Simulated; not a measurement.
# Sb3Tb, LDA: a self-consistent calculation at fixed positions

Program: an electronic-structure code (development build), plane waves with its own PAW datasets. The cell is a known structure type with other elements put in, at an estimated volume. It was generated, and needn't be a real material.

## Input

Lengths are in Å, energies in eV and positions fractional. Keys for the starting density, mixing and convergence are left out.

```yaml
crystal:
  lattice:
    - [4.851962, 0.0, 0.0]
    - [0.0, 4.851962, 0.0]
    - [0.0, 0.0, 4.851962]
  atoms:
    - { symbol: Sb, position: [0.0, 0.5, 0.5] }
    - { symbol: Sb, position: [0.5, 0.0, 0.5] }
    - { symbol: Sb, position: [0.5, 0.5, 0.0] }
    - { symbol: Tb, position: [0.0, 0.0, 0.0] }
kpoints:
  mp_grid: { grid: [4, 4, 4], shift: [0.0, 0.0, 0.0] }
magnetization:
  spin_polarized: false
scf:
  occupations: { method: fermi_dirac, width: 0.1359 }
  lower_state_search: "off"
hamiltonian:
  pseudopotentials: { kind: paw }
  xc: lda
basis:
  ecutwfc: 420
```

## Result

- Free energy: -28738.8739 eV per cell, -7184.7185 eV per atom (its zero depends on the PAW datasets)
- Energy extrapolated to zero smearing: -28738.2608 eV per cell
- Valence electrons: 64
- k-points at the start of the run: 10
- Spin: not polarised

Electrons near each atom are the smooth valence density's integral over a sphere (radii in Å: Sb 1.40, Tb 1.40). The spheres may overlap, only waves up to 11 Å⁻¹ are summed, and the values aren't ionic charges.

| Atom | Electrons |
|---|---|
| Sb 1 | 13.01 |
| Sb 2 | 13.01 |
| Sb 3 | 13.01 |
| Tb 4 | 16.82 |

Long-wave Fourier components of the smooth valence density, as its integral over the cell times exp(-iG·r), in electrons:

| h k l | d, Å | Re | Im |
|---|---|---|---|
| 0 0 1 | 4.852 | 3.32 | 0.00 |
| 0 1 0 | 4.852 | 3.32 | 0.00 |
| 1 0 0 | 4.852 | 3.32 | 0.00 |
| 0 1 1 | 3.431 | 2.90 | 0.00 |
| 0 1 -1 | 3.431 | 2.90 | 0.00 |
| 1 0 1 | 3.431 | 2.90 | 0.00 |
| 1 0 -1 | 3.431 | 2.90 | 0.00 |
| 1 1 0 | 3.431 | 2.90 | 0.00 |
| 1 -1 0 | 3.431 | 2.90 | 0.00 |
| 1 1 1 | 2.801 | 36.0 | 0.00 |
| 1 1 -1 | 2.801 | 36.0 | 0.00 |
| 1 -1 1 | 2.801 | 36.0 | 0.00 |
| 1 -1 -1 | 2.801 | 36.0 | 0.00 |
| 0 0 2 | 2.426 | 31.4 | 0.00 |

This state isn't known to be the ground state.
